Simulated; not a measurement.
# Ge2Ti6B, PBE: a self-consistent calculation at fixed positions

Program: an electronic-structure code (development build), plane waves with its own PAW datasets. The cell is a known structure type with other elements put in, at an estimated volume. It was generated, and needn't be a real material.

## Input

Lengths are in Å, energies in eV and positions fractional. Keys for the starting density, mixing and convergence are left out.

```yaml
crystal:
  lattice:
    - [3.44857, 5.973096, 0.0]
    - [-3.44857, 5.973096, 0.0]
    - [0.0, 0.0, 3.384643]
  atoms:
    - { symbol: Ge, position: [0.3333, 0.3334, 0.5] }
    - { symbol: Ge, position: [0.6667, 0.6666, 0.5] }
    - { symbol: Ti, position: [0.5996, 0.4004, 0.0] }
    - { symbol: Ti, position: [0.4004, 0.0, 0.0] }
    - { symbol: Ti, position: [0.0, 0.5996, 0.0] }
    - { symbol: Ti, position: [0.2418, 0.7582, 0.5] }
    - { symbol: Ti, position: [0.7582, 0.0, 0.5] }
    - { symbol: Ti, position: [0.0, 0.2418, 0.5] }
    - { symbol: B, position: [0.0, 0.0, 0.0] }
kpoints:
  mp_grid: { grid: [3, 3, 5], shift: [0.0, 0.0, 0.5] }
magnetization:
  spin_polarized: false
scf:
  occupations: { method: fermi_dirac, width: 0.0871 }
  lower_state_search: "off"
hamiltonian:
  pseudopotentials: { kind: paw }
  xc: pbe
basis:
  ecutwfc: 420
```

## Result

- Free energy: -23749.4736 eV per cell, -2638.8304 eV per atom (its zero depends on the PAW datasets)
- Energy extrapolated to zero smearing: -23749.3881 eV per cell
- Valence electrons: 103
- k-points at the start of the run: 12
- Spin: not polarised

Electrons near each atom are the smooth valence density's integral over a sphere (radii in Å: Ge 1.40, Ti 1.40, B 1.15). The spheres may overlap, only waves up to 11 Å⁻¹ are summed, and the values aren't ionic charges.

| Atom | Electrons |
|---|---|
| Ge 1 | 13.28 |
| Ge 2 | 13.28 |
| Ti 3 | 10.90 |
| Ti 4 | 10.90 |
| Ti 5 | 10.90 |
| Ti 6 | 11.06 |
| Ti 7 | 11.06 |
| Ti 8 | 11.06 |
| B 9 | 2.72 |

Long-wave Fourier components of the smooth valence density, as its integral over the cell times exp(-iG·r), in electrons:

| h k l | d, Å | Re | Im |
|---|---|---|---|
| 0 1 0 | 5.973 | -5.01 | 0.00 |
| 1 0 0 | 5.973 | -5.00 | 0.00 |
| 1 1 0 | 5.973 | -5.00 | 0.00 |
| 1 2 0 | 3.449 | 4.85 | -1.86 |
| 1 -1 0 | 3.449 | 4.85 | -1.86 |
| 2 1 0 | 3.449 | 4.85 | 1.86 |
| 0 0 1 | 3.385 | -19.1 | 0.00 |
| 0 2 0 | 2.986 | -3.62 | 0.00 |
| 2 0 0 | 2.986 | -3.64 | 0.00 |
| 2 2 0 | 2.986 | -3.64 | 0.00 |
| 0 1 1 | 2.945 | -1.42 | 0.00 |
| 0 1 -1 | 2.945 | -1.42 | 0.00 |
| 1 0 1 | 2.945 | -1.43 | 0.00 |
| 1 0 -1 | 2.945 | -1.43 | 0.00 |

This state isn't known to be the ground state.
